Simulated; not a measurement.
# Ba2BiYO6, r2SCAN: a self-consistent calculation at fixed positions

Program: an electronic-structure code (development build), plane waves with its own PAW datasets. The cell is strained, with displaced atoms. It was generated, and needn't be a real material.

## Input

Lengths are in Å, energies in eV and positions fractional. Keys for the starting density, mixing and convergence are left out.

```yaml
crystal:
  lattice:
    - [-0.060882, 4.393383, 4.604187]
    - [4.08657, 0.112244, 4.431062]
    - [4.090813, 4.224501, 0.108]
  atoms:
    - { symbol: Ba, position: [0.256616, 0.27588, 0.199935] }
    - { symbol: Ba, position: [0.741325, 0.744279, 0.790583] }
    - { symbol: Bi, position: [0.999869, 0.001428, 0.992581] }
    - { symbol: "Y", position: [0.451371, 0.509161, 0.517254] }
    - { symbol: O, position: [0.758168, 0.240846, 0.264934] }
    - { symbol: O, position: [0.223328, 0.742333, 0.262851] }
    - { symbol: O, position: [0.246498, 0.782097, 0.718673] }
    - { symbol: O, position: [0.735949, 0.277092, 0.761976] }
    - { symbol: O, position: [0.251175, 0.252675, 0.731489] }
    - { symbol: O, position: [0.719938, 0.803836, 0.223342] }
kpoints:
  mp_grid: { grid: [4, 4, 4], shift: [0.0, 0.5, 0.5] }
magnetization:
  spin_polarized: false
scf:
  occupations: { method: fermi_dirac }
  lower_state_search: "off"
hamiltonian:
  pseudopotentials: { kind: paw }
  xc: r2scan
basis:
  ecutwfc: 500
```

## Result

- Free energy: -31620.5079 eV per cell, -3162.0508 eV per atom (its zero depends on the PAW datasets)
- Energy extrapolated to zero smearing: -31620.5079 eV per cell
- Valence electrons: 82
- k-points at the start of the run: 32
- Spin: not polarised

Electrons near each atom are the smooth valence density's integral over a sphere (radii in Å: Ba 1.40, Bi 1.40, Y 1.40, O 0.95). The spheres may overlap, only waves up to 11 Å⁻¹ are summed, and the values aren't ionic charges.

| Atom | Electrons |
|---|---|
| Ba 1 | 7.35 |
| Ba 2 | 7.35 |
| Bi 3 | 13.10 |
| Y 4 | 9.56 |
| O 5 | 5.70 |
| O 6 | 5.75 |
| O 7 | 5.80 |
| O 8 | 5.69 |
| O 9 | 5.72 |
| O 10 | 5.66 |

Long-wave Fourier components of the smooth valence density, as the integral over the cell of the density times exp(-iG·r), in electrons:

| h k l | d, Å | Re | Im |
|---|---|---|---|
| 1 0 0 | 5.081 | 2.79 | -2.32 |
| 1 1 1 | 4.984 | 3.05 | -0.58 |
| 0 0 1 | 4.830 | 5.40 | 1.38 |
| 0 1 0 | 4.827 | 3.98 | 0.02 |
| 1 1 0 | 4.456 | 17.0 | 3.13 |
| 1 0 1 | 4.246 | 16.8 | 3.81 |
| 0 1 1 | 4.119 | 16.9 | -2.07 |
| 2 1 1 | 3.178 | 11.5 | -0.33 |
| 1 0 -1 | 3.047 | 10.1 | 4.65 |
| 1 2 1 | 3.003 | 10.7 | 1.50 |
| 0 1 -1 | 2.980 | 10.3 | 0.83 |
| 1 -1 0 | 2.975 | 9.92 | 2.53 |
| 1 1 2 | 2.938 | 9.84 | 3.25 |
| 2 1 0 | 2.719 | 5.49 | -2.30 |

This state isn't known to be the ground state.
